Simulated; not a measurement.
# SiSe2, r2SCAN: a self-consistent calculation at fixed positions

Program: an electronic-structure code (development build), plane waves with its own PAW datasets. The cell is a known structure type with other elements put in, then strained and with its atoms displaced. It was generated, and needn't be a real material.

## Input

Lengths are in Å, energies in eV and positions fractional. Keys for the starting density, mixing and convergence are left out.

```yaml
crystal:
  lattice:
    - [3.969737, 0.172561, -0.084644]
    - [-1.835427, 3.573466, 0.113465]
    - [-0.132701, 0.12879, 6.149718]
  atoms:
    - { symbol: Si, position: [0.028957, 0.030797, 0.99842] }
    - { symbol: Se, position: [0.35432, 0.67471, 0.259861] }
    - { symbol: Se, position: [0.676616, 0.370291, 0.732558] }
kpoints:
  mp_grid: { grid: [5, 5, 3], shift: [0.0, 0.0, 0.0] }
magnetization:
  spin_polarized: false
scf:
  occupations: { method: fermi_dirac, width: 0.0275 }
  lower_state_search: "off"
hamiltonian:
  pseudopotentials: { kind: paw }
  xc: r2scan
basis:
  ecutwfc: 500
```

## Result

- Free energy: -11594.2140 eV per cell, -3864.7380 eV per atom (its zero depends on the PAW datasets)
- Energy extrapolated to zero smearing: -11594.2119 eV per cell
- Valence electrons: 36
- k-points at the start of the run: 38
- Spin: not polarised

Electrons near each atom are the smooth valence density's integral over a sphere (radii in Å: Si 1.40, Se 1.40). The spheres may overlap, only waves up to 11 Å⁻¹ are summed, and the values aren't ionic charges.

| Atom | Electrons |
|---|---|
| Si 1 | 2.59 |
| Se 2 | 14.71 |
| Se 3 | 14.70 |

Long-wave Fourier components of the smooth valence density, as the integral over the cell of the density times exp(-iG·r), in electrons:

| h k l | d, Å | Re | Im |
|---|---|---|---|
| 0 0 1 | 6.141 | 0.33 | -0.02 |
| 0 1 0 | 3.647 | -12.4 | 1.69 |
| 1 0 0 | 3.610 | -11.3 | 0.98 |
| 1 -1 0 | 3.360 | -7.80 | -0.38 |
| 0 1 1 | 3.197 | 20.3 | -2.47 |
| 1 0 -1 | 3.139 | 20.7 | -2.58 |
| 1 0 1 | 3.085 | -16.7 | 1.13 |
| 0 1 -1 | 3.078 | -15.8 | 2.58 |
| 0 0 2 | 3.071 | -20.6 | -1.01 |
| 1 -1 -1 | 3.023 | -18.4 | -0.39 |
| 1 -1 1 | 2.877 | 20.8 | 1.38 |
| 0 1 2 | 2.401 | 8.17 | -0.81 |
| 1 0 -2 | 2.362 | 7.06 | -1.06 |
| 1 -1 -2 | 2.336 | 9.85 | -0.04 |

This state isn't known to be the ground state.
